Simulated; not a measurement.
# Te6TiAg, PBE: a self-consistent calculation at fixed positions

Program: an electronic-structure code (development build), plane waves with its own PAW datasets. The cell is a known structure type with other elements put in, at an estimated volume. It was generated, and needn't be a real material.

## Input

Lengths are in Å, energies in eV and positions fractional. Keys for the starting density, mixing and convergence are left out.

```yaml
crystal:
  lattice:
    - [6.848559, 0.0, 0.0]
    - [-3.265329, 6.021503, 0.0]
    - [-0.16694, -3.977779, 6.393886]
  atoms:
    - { symbol: Te, position: [0.5802, 0.4397, 0.7236] }
    - { symbol: Te, position: [0.4198, 0.5603, 0.2764] }
    - { symbol: Ti, position: [0.5, 0.0, 0.5] }
    - { symbol: Te, position: [0.2685, 0.8775, 0.7277] }
    - { symbol: Te, position: [0.7315, 0.1225, 0.2723] }
    - { symbol: Te, position: [0.8632, 0.1258, 0.7329] }
    - { symbol: Te, position: [0.1368, 0.8742, 0.2671] }
    - { symbol: Ag, position: [0.0, 0.0, 0.0] }
kpoints:
  mp_grid: { grid: [3, 4, 3], shift: [0.5, 0.5, 0.0] }
magnetization:
  spin_polarized: false
scf:
  occupations: { method: fermi_dirac, width: 0.0625 }
  lower_state_search: "off"
hamiltonian:
  pseudopotentials: { kind: paw }
  xc: pbe
basis:
  ecutwfc: 420
```

## Result

- Free energy: -51967.9087 eV per cell, -6495.9886 eV per atom (its zero depends on the PAW datasets)
- Energy extrapolated to zero smearing: -51967.8532 eV per cell
- Valence electrons: 127
- k-points at the start of the run: 18
- Spin: not polarised

Electrons near each atom are the smooth valence density's integral over a sphere (radii in Å: Te 1.40, Ti 1.40, Ag 1.40). The spheres may overlap, only waves up to 11 Å⁻¹ are summed, and the values aren't ionic charges.

| Atom | Electrons |
|---|---|
| Te 1 | 14.05 |
| Te 2 | 14.05 |
| Ti 3 | 11.70 |
| Te 4 | 14.04 |
| Te 5 | 14.04 |
| Te 6 | 14.04 |
| Te 7 | 14.04 |
| Ag 8 | 18.01 |

Long-wave Fourier components of the smooth valence density, as its integral over the cell times exp(-iG·r), in electrons:

| h k l | d, Å | Re | Im |
|---|---|---|---|
| 0 0 1 | 6.394 | -4.88 | 0.00 |
| 0 1 -1 | 5.736 | -4.42 | 0.00 |
| 1 0 0 | 5.735 | -2.65 | 0.00 |
| 1 -1 0 | 5.644 | 0.58 | 0.00 |
| 0 1 0 | 5.113 | 38.8 | 0.00 |
| 1 0 -1 | 5.112 | 34.8 | 0.00 |
| 1 -1 1 | 4.991 | 36.3 | 0.00 |
| 0 1 -2 | 3.741 | 13.7 | 0.00 |
| 1 0 1 | 3.741 | 19.5 | 0.00 |
| 1 -1 -1 | 3.738 | 14.5 | 0.00 |
| 1 1 -1 | 3.503 | -3.13 | 0.00 |
| 1 -2 1 | 3.424 | -7.12 | 0.00 |
| 2 -1 0 | 3.423 | -9.88 | 0.00 |
| 0 1 1 | 3.244 | 12.7 | 0.00 |

This state isn't known to be the ground state.
